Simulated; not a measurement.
# Sr2MoMgO6, PBEsol: a self-consistent calculation at fixed positions

Program: an electronic-structure code (development build), plane waves with its own PAW datasets. The cell is strained, with displaced atoms. It was generated, and needn't be a real material.

## Input

Lengths are in Å, energies in eV and positions fractional. Keys for the starting density, mixing and convergence are left out.

```yaml
crystal:
  lattice:
    - [0.087527, 5.544536, 0.041824]
    - [5.543322, 0.088959, 0.04048]
    - [2.787288, 2.785485, -3.853838]
  atoms:
    - { symbol: Sr, position: [0.253635, 0.747744, 0.499911] }
    - { symbol: Sr, position: [0.760555, 0.25145, 0.490302] }
    - { symbol: Mo, position: [0.003505, 0.99226, 0.00153] }
    - { symbol: Mg, position: [0.498185, 0.495849, 0.987639] }
    - { symbol: O, position: [0.222505, 0.254018, 0.507392] }
    - { symbol: O, position: [0.783928, 0.748259, 0.511046] }
    - { symbol: O, position: [0.218148, 0.274186, 0.017489] }
    - { symbol: O, position: [0.783758, 0.74968, 0.989494] }
    - { symbol: O, position: [0.255736, 0.77275, 0.031485] }
    - { symbol: O, position: [0.723759, 0.229976, 0.985258] }
kpoints:
  mp_grid: { grid: [4, 4, 5], shift: [0.5, 0.5, 0.5] }
magnetization:
  spin_polarized: false
scf:
  occupations: { method: gaussian, width: 0.039 }
  lower_state_search: "off"
hamiltonian:
  pseudopotentials: { kind: paw }
  xc: pbesol
basis:
  ecutwfc: 420
```

## Result

- Free energy: -17169.9599 eV per cell, -1716.9960 eV per atom (its zero depends on the PAW datasets)
- Energy extrapolated to zero smearing: -17169.9599 eV per cell
- Valence electrons: 80
- k-points at the start of the run: 40
- Spin: not polarised

Electrons near each atom are the smooth valence density's integral over a sphere (radii in Å: Sr 1.40, Mo 1.40, Mg 1.40, O 0.95). The spheres may overlap, only waves up to 11 Å⁻¹ are summed, and the values aren't ionic charges.

| Atom | Electrons |
|---|---|
| Sr 1 | 8.09 |
| Sr 2 | 8.09 |
| Mo 3 | 13.63 |
| Mg 4 | 10.50 |
| O 5 | 5.71 |
| O 6 | 5.72 |
| O 7 | 5.71 |
| O 8 | 5.71 |
| O 9 | 5.76 |
| O 10 | 5.71 |

Long-wave Fourier components of the smooth valence density, as its integral over the cell times exp(-iG·r), in electrons:

| h k l | d, Å | Re | Im |
|---|---|---|---|
| 1 0 0 | 4.548 | 5.43 | -0.42 |
| 0 1 0 | 4.545 | 2.17 | 0.23 |
| 0 1 1 | 4.485 | 2.93 | -0.63 |
| 1 0 1 | 4.483 | -1.52 | -0.96 |
| 1 1 1 | 3.982 | 14.5 | 1.47 |
| 0 0 1 | 3.894 | 15.2 | -0.01 |
| 1 -1 0 | 3.858 | 14.7 | -0.40 |
| 1 1 0 | 2.814 | 13.8 | 1.51 |
| 2 0 1 | 2.771 | 13.9 | -1.31 |
| 0 2 1 | 2.770 | 14.6 | 3.19 |
| 1 1 2 | 2.755 | 12.5 | 3.48 |
| 1 -1 -1 | 2.742 | 13.1 | -2.41 |
| 1 -1 1 | 2.740 | 13.5 | 0.56 |
| 2 1 1 | 2.404 | -3.34 | -1.11 |

This state isn't known to be the ground state.
